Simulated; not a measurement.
# O8P2Cl2Sn3Ge, r2SCAN: a self-consistent calculation at fixed positions

Program: an electronic-structure code (development build), plane waves with its own PAW datasets. The cell is a crystal's, with a point defect. It was generated, and needn't be a real material.

## Input

Lengths are in Å, energies in eV and positions fractional. Keys for the starting density, mixing and convergence are left out.

```yaml
crystal:
  lattice:
    - [-13.435708, 0.178474, -0.016345]
    - [0.00573, 0.053769, 4.724651]
    - [-0.05438, 4.41576, 2.411517]
  atoms:
    - { symbol: O, position: [0.840105, 0.305813, 0.588541] }
    - { symbol: O, position: [0.149649, 0.863367, 0.39267] }
    - { symbol: O, position: [0.655269, 0.235281, 0.64216] }
    - { symbol: O, position: [0.343826, 0.918418, 0.37881] }
    - { symbol: O, position: [0.7483, 0.906027, 0.056937] }
    - { symbol: O, position: [0.230884, 0.012892, 0.898029] }
    - { symbol: P, position: [0.748268, 0.037688, 0.761608] }
    - { symbol: P, position: [0.243546, 0.818101, 0.277245] }
    - { symbol: Cl, position: [0.003761, 0.532763, 0.956193] }
    - { symbol: Cl, position: [0.507223, 0.476624, 0.987609] }
    - { symbol: O, position: [0.761199, 0.806403, 0.655722] }
    - { symbol: O, position: [0.245024, 0.41807, 0.31111] }
    - { symbol: Sn, position: [0.878107, 0.748804, 0.394765] }
    - { symbol: Sn, position: [0.110419, 0.219499, 0.625048] }
    - { symbol: Ge, position: [0.610439, 0.790379, 0.393129] }
    - { symbol: Sn, position: [0.393229, 0.157971, 0.605575] }
kpoints:
  mp_grid: { grid: [2, 5, 4], shift: [0.0, 0.0, 0.5] }
magnetization:
  spin_polarized: false
scf:
  occupations: { method: fermi_dirac }
  lower_state_search: "off"
hamiltonian:
  pseudopotentials: { kind: paw }
  xc: r2scan
basis:
  ecutwfc: 500
```

## Result

- Free energy: -30654.3230 eV per cell, -1915.8952 eV per atom (its zero depends on the PAW datasets)
- Energy extrapolated to zero smearing: -30654.3192 eV per cell
- Valence electrons: 128
- k-points at the start of the run: 20
- Spin: not polarised

Electrons near each atom are the smooth valence density's integral over a sphere (radii in Å: O 0.95, P 1.39, Cl 1.28, Sn 1.40, Ge 1.40). The spheres may overlap, only waves up to 11 Å⁻¹ are summed, and the values aren't ionic charges.

| Atom | Electrons |
|---|---|
| O 1 | 5.93 |
| O 2 | 5.98 |
| O 3 | 5.90 |
| O 4 | 5.86 |
| O 5 | 6.23 |
| O 6 | 5.83 |
| P 7 | 11.40 |
| P 8 | 8.38 |
| Cl 9 | 6.20 |
| Cl 10 | 6.16 |
| O 11 | 6.06 |
| O 12 | 5.67 |
| Sn 13 | 12.40 |
| Sn 14 | 12.09 |
| Ge 15 | 12.12 |
| Sn 16 | 11.99 |

Long-wave Fourier components of the smooth valence density, as its integral over the cell times exp(-iG·r), in electrons:

| h k l | d, Å | Re | Im |
|---|---|---|---|
| 1 0 0 | 13.432 | 0.68 | 1.43 |
| 2 0 0 | 6.716 | -18.5 | -2.90 |
| 3 0 0 | 4.477 | -5.41 | -1.67 |
| 0 0 1 | 4.387 | -34.0 | 3.03 |
| 1 0 1 | 4.203 | -2.99 | 0.85 |
| 0 1 1 | 4.199 | 20.3 | 4.62 |
| 1 0 -1 | 4.138 | 4.40 | -2.98 |
| 0 1 0 | 4.120 | 17.3 | 5.34 |
| 1 1 1 | 4.019 | 18.6 | 6.90 |
| 1 -1 -1 | 3.996 | -7.68 | 4.96 |
| 1 -1 0 | 3.956 | 12.8 | -4.83 |
| 1 1 0 | 3.923 | -24.6 | -2.29 |
| 2 0 1 | 3.718 | 7.48 | -0.81 |
| 2 0 -1 | 3.629 | 4.14 | -4.06 |

This state isn't known to be the ground state.
